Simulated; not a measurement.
# CeCsTe2, PBE: a self-consistent calculation at fixed positions

Program: an electronic-structure code (development build), plane waves with its own PAW datasets. The cell is a known structure type with other elements put in, then strained and with its atoms displaced. It was generated, and needn't be a real material.

## Input

Lengths are in Å, energies in eV and positions fractional. Keys for the starting density, mixing and convergence are left out.

```yaml
crystal:
  lattice:
    - [4.673469, -0.073602, -0.000922]
    - [-2.400476, 4.232762, 0.02767]
    - [-2.359655, 1.492494, 9.103753]
  atoms:
    - { symbol: Ce, position: [0.057462, 0.045373, 0.993513] }
    - { symbol: Cs, position: [0.49208, 0.51469, 0.484437] }
    - { symbol: Te, position: [0.215387, 0.679971, 0.801762] }
    - { symbol: Te, position: [0.722819, 0.232293, 0.232078] }
kpoints:
  mp_grid: { grid: [5, 4, 2], shift: [0.0, 0.5, 0.5] }
magnetization:
  spin_polarized: false
scf:
  occupations: { method: fermi_dirac }
  lower_state_search: "off"
hamiltonian:
  pseudopotentials: { kind: paw }
  xc: pbe
basis:
  ecutwfc: 420
```

## Result

- Free energy: -26211.1216 eV per cell, -6552.7804 eV per atom (its zero depends on the PAW datasets)
- Energy extrapolated to zero smearing: -26210.9481 eV per cell
- Valence electrons: 53
- k-points at the start of the run: 20
- Spin: not polarised

Electrons near each atom are the smooth valence density's integral over a sphere (radii in Å: Ce 1.40, Cs 1.40, Te 1.40). The spheres may overlap, only waves up to 11 Å⁻¹ are summed, and the values aren't ionic charges.

| Atom | Electrons |
|---|---|
| Ce 1 | 9.21 |
| Cs 2 | 6.70 |
| Te 3 | 14.19 |
| Te 4 | 14.15 |

Long-wave Fourier components of the smooth valence density, as its integral over the cell times exp(-iG·r), in electrons:

| h k l | d, Å | Re | Im |
|---|---|---|---|
| 0 0 1 | 9.094 | 9.30 | -1.07 |
| 0 0 2 | 4.547 | -9.54 | 6.42 |
| 0 1 0 | 4.138 | -2.06 | -2.58 |
| 1 -1 -1 | 4.093 | 0.08 | -1.05 |
| 0 1 1 | 4.023 | -11.9 | -5.57 |
| 1 0 0 | 3.989 | 2.02 | -2.50 |
| 1 -1 0 | 3.951 | -11.8 | 2.02 |
| 1 0 -1 | 3.857 | -10.8 | -9.33 |
| 0 1 -1 | 3.553 | 28.0 | 4.88 |
| 1 -1 -2 | 3.547 | 30.2 | 1.59 |
| 1 0 1 | 3.478 | 30.0 | 0.60 |
| 0 1 2 | 3.346 | -3.95 | -1.86 |
| 1 -1 1 | 3.286 | -5.27 | 0.33 |
| 1 0 -2 | 3.232 | -6.96 | -5.33 |

This state isn't known to be the ground state.
